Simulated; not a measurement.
# Zr2Mo4, LDA: a self-consistent calculation at fixed positions

Program: an electronic-structure code (development build), plane waves with its own PAW datasets. The cell is disordered. It was generated, and needn't be a real material.

## Input

Lengths are in Å, energies in eV and positions fractional. Keys for the starting density, mixing and convergence are left out.

```yaml
crystal:
  lattice:
    - [4.946108, 0.706855, 1.155208]
    - [-0.276298, 5.034899, -0.461775]
    - [-1.018888, 0.421712, 4.720316]
  atoms:
    - { symbol: Zr, position: [0.174455, 0.307175, 0.932902] }
    - { symbol: Zr, position: [0.502347, 0.945275, 0.2621] }
    - { symbol: Mo, position: [0.297198, 0.795759, 0.76329] }
    - { symbol: Mo, position: [0.985459, 0.100334, 0.436513] }
    - { symbol: Mo, position: [0.805254, 0.629898, 0.633868] }
    - { symbol: Mo, position: [0.6722, 0.436208, 0.135581] }
kpoints:
  mp_grid: { grid: [4, 4, 4], shift: [0.0, 0.5, 0.0] }
magnetization:
  spin_polarized: false
scf:
  occupations: { method: fermi_dirac }
  lower_state_search: "off"
hamiltonian:
  pseudopotentials: { kind: paw }
  xc: lda
basis:
  ecutwfc: 420
```

## Result

- Free energy: -27519.6283 eV per cell, -4586.6047 eV per atom (its zero depends on the PAW datasets)
- Energy extrapolated to zero smearing: -27519.4741 eV per cell
- Valence electrons: 80
- k-points at the start of the run: 32
- Spin: not polarised

Electrons near each atom are the smooth valence density's integral over a sphere (radii in Å: Zr 1.40, Mo 1.40). The spheres may overlap, only waves up to 11 Å⁻¹ are summed, and the values aren't ionic charges.

| Atom | Electrons |
|---|---|
| Zr 1 | 10.35 |
| Zr 2 | 10.39 |
| Mo 3 | 12.82 |
| Mo 4 | 12.75 |
| Mo 5 | 12.69 |
| Mo 6 | 12.81 |

Long-wave Fourier components of the smooth valence density, as its integral over the cell times exp(-iG·r), in electrons:

| h k l | d, Å | Re | Im |
|---|---|---|---|
| 1 0 0 | 5.116 | 1.48 | 2.74 |
| 0 1 0 | 5.053 | -0.35 | 2.44 |
| 0 0 1 | 4.845 | -1.84 | 1.34 |
| 1 1 0 | 3.715 | 0.18 | -22.8 |
| 1 0 1 | 3.568 | 1.50 | 0.13 |
| 0 1 1 | 3.510 | -23.5 | -13.4 |
| 1 -1 0 | 3.486 | 0.67 | -3.27 |
| 0 1 -1 | 3.485 | 2.50 | -1.06 |
| 1 0 -1 | 3.470 | -20.7 | -15.0 |
| 1 1 1 | 2.986 | -2.15 | -1.10 |
| 1 1 -1 | 2.912 | -1.50 | 4.22 |
| 1 -1 1 | 2.849 | -2.23 | -2.09 |
| 1 -1 -1 | 2.811 | -4.96 | -0.59 |
| 2 0 0 | 2.558 | -5.52 | -0.56 |

This state isn't known to be the ground state.
